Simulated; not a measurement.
# Se4In2Zn, BLYP: a self-consistent calculation at fixed positions

Program: an electronic-structure code (development build), plane waves with its own PAW datasets. The cell is strained, with displaced atoms. It was generated, and needn't be a real material.

## Input

Lengths are in Å, energies in eV and positions fractional. Keys for the starting density, mixing and convergence are left out.

```yaml
crystal:
  lattice:
    - [0.115358, 5.763184, -0.162783]
    - [5.601916, 0.115358, -0.024773]
    - [2.883406, 3.102025, -5.897164]
  atoms:
    - { symbol: Se, position: [0.308571, 0.360424, 0.768713] }
    - { symbol: Se, position: [0.590954, 0.097618, 0.26522] }
    - { symbol: Se, position: [0.921186, 0.90481, 0.733284] }
    - { symbol: Se, position: [0.122511, 0.670171, 0.263243] }
    - { symbol: In, position: [0.781675, 0.265908, 0.464159] }
    - { symbol: Zn, position: [0.013616, 0.007654, 0.977096] }
    - { symbol: In, position: [0.499199, 0.486076, 0.996054] }
kpoints:
  mp_grid: { grid: [4, 4, 3], shift: [0.0, 0.5, 0.5] }
magnetization:
  spin_polarized: false
scf:
  occupations: { method: fermi_dirac }
  lower_state_search: "off"
hamiltonian:
  pseudopotentials: { kind: paw }
  xc: blyp
basis:
  ecutwfc: 420
```

## Result

- Free energy: -36479.9657 eV per cell, -5211.4237 eV per atom (its zero depends on the PAW datasets)
- Energy extrapolated to zero smearing: -36479.9655 eV per cell
- Valence electrons: 102
- k-points at the start of the run: 24
- Spin: not polarised

Electrons near each atom are the smooth valence density's integral over a sphere (radii in Å: Se 1.40, In 1.40, Zn 1.40). The spheres may overlap, only waves up to 11 Å⁻¹ are summed, and the values aren't ionic charges.

| Atom | Electrons |
|---|---|
| Se 1 | 15.21 |
| Se 2 | 15.09 |
| Se 3 | 15.08 |
| Se 4 | 15.10 |
| In 5 | 11.52 |
| Zn 6 | 11.67 |
| In 7 | 11.47 |

Long-wave Fourier components of the smooth valence density, as the integral over the cell of the density times exp(-iG·r), in electrons:

| h k l | d, Å | Re | Im |
|---|---|---|---|
| 0 0 1 | 5.796 | 8.43 | -0.64 |
| 1 0 1 | 5.272 | 2.81 | -3.34 |
| 0 1 1 | 5.055 | 2.96 | 5.69 |
| 1 0 0 | 5.042 | 7.46 | 0.66 |
| 0 1 0 | 5.028 | 6.21 | -10.3 |
| 1 1 1 | 4.095 | 10.0 | 0.90 |
| 1 -1 0 | 3.934 | 9.25 | -1.71 |
| 1 1 2 | 3.418 | 22.8 | -41.4 |
| 1 -1 1 | 3.307 | 20.7 | 47.4 |
| 1 0 2 | 3.294 | -2.17 | 12.4 |
| 1 1 0 | 3.276 | 22.9 | 39.4 |
| 1 -1 -1 | 3.206 | 32.4 | -48.2 |
| 0 1 2 | 3.191 | 0.52 | -10.3 |
| 0 1 -1 | 3.170 | -4.75 | 4.94 |

This state isn't known to be the ground state.
